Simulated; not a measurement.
# Al6V2Y2Ir4, a composed functional: a self-consistent calculation at fixed positions

Program: an electronic-structure code (development build), plane waves with its own PAW datasets. The cell is a stack of two films. It was generated, and needn't be a real material.

## Input

Lengths are in Å, energies in eV and positions fractional. Keys for the starting density, mixing and convergence are left out.

```yaml
crystal:
  lattice:
    - [5.379289, 0.331231, -0.051668]
    - [2.976499, 4.846192, -0.008715]
    - [-0.093567, 0.035797, 10.102286]
  atoms:
    - { symbol: Al, position: [0.767041, 0.476115, 0.126317] }
    - { symbol: Al, position: [0.110804, 0.8058, 0.355427] }
    - { symbol: Al, position: [0.235645, 0.446467, 0.106978] }
    - { symbol: Al, position: [0.558626, 0.822687, 0.328322] }
    - { symbol: Al, position: [0.323695, 0.882769, 0.14877] }
    - { symbol: Al, position: [0.60813, 0.268151, 0.382277] }
    - { symbol: V, position: [0.729565, 0.00109, 0.112922] }
    - { symbol: V, position: [0.0234, 0.326828, 0.361592] }
    - { symbol: "Y", position: [0.326311, 0.07586, 0.599436] }
    - { symbol: "Y", position: [0.650122, 0.419641, 0.683706] }
    - { symbol: Ir, position: [0.193375, 0.93571, 0.863444] }
    - { symbol: Ir, position: [0.01278, 0.758975, 0.650834] }
    - { symbol: Ir, position: [0.183315, 0.403784, 0.86718] }
    - { symbol: Ir, position: [0.686166, 0.887817, 0.857108] }
kpoints:
  mp_grid: { grid: [4, 4, 2], shift: [0.5, 0.0, 0.0] }
magnetization:
  spin_polarized: false
scf:
  occupations: { method: fermi_dirac }
  lower_state_search: "off"
hamiltonian:
  pseudopotentials: { kind: paw }
  xc: { exchange: r2scan, correlation: pbesol }
basis:
  ecutwfc: 500
```

## Result

- Free energy: -64673.0005 eV per cell, -4619.5000 eV per atom (its zero depends on the PAW datasets)
- Energy extrapolated to zero smearing: -64672.8030 eV per cell
- Valence electrons: 134
- k-points at the start of the run: 16
- Spin: not polarised

Electrons near each atom are the smooth valence density's integral over a sphere (radii in Å: Al 1.40, V 1.40, Y 1.40, Ir 1.40). The spheres may overlap, only waves up to 11 Å⁻¹ are summed, and the values aren't ionic charges.

| Atom | Electrons |
|---|---|
| Al 1 | 2.39 |
| Al 2 | 2.26 |
| Al 3 | 2.39 |
| Al 4 | 2.66 |
| Al 5 | 2.64 |
| Al 6 | 2.23 |
| V 7 | 12.09 |
| V 8 | 12.22 |
| Y 9 | 8.99 |
| Y 10 | 8.86 |
| Ir 11 | 15.95 |
| Ir 12 | 15.96 |
| Ir 13 | 16.08 |
| Ir 14 | 16.14 |

Long-wave Fourier components of the smooth valence density, as its integral over the cell times exp(-iG·r), in electrons:

| h k l | d, Å | Re | Im |
|---|---|---|---|
| 0 0 1 | 10.101 | 11.8 | 35.8 |
| 0 0 2 | 5.050 | -15.4 | 14.2 |
| 1 1 0 | 4.904 | -18.4 | 10.1 |
| 0 1 0 | 4.654 | 17.3 | 4.72 |
| 1 1 -1 | 4.435 | 2.46 | 12.7 |
| 1 0 0 | 4.410 | 17.3 | -5.96 |
| 1 1 1 | 4.389 | -14.4 | 9.08 |
| 0 1 1 | 4.241 | -3.14 | 10.1 |
| 0 1 -1 | 4.213 | 28.2 | 1.10 |
| 1 0 -1 | 4.072 | -19.4 | 0.16 |
| 1 0 1 | 4.011 | 5.79 | 4.90 |
| 1 1 -2 | 3.542 | -20.9 | 16.1 |
| 1 1 2 | 3.495 | 15.0 | -15.9 |
| 0 1 2 | 3.438 | 12.4 | -7.95 |

This state isn't known to be the ground state.
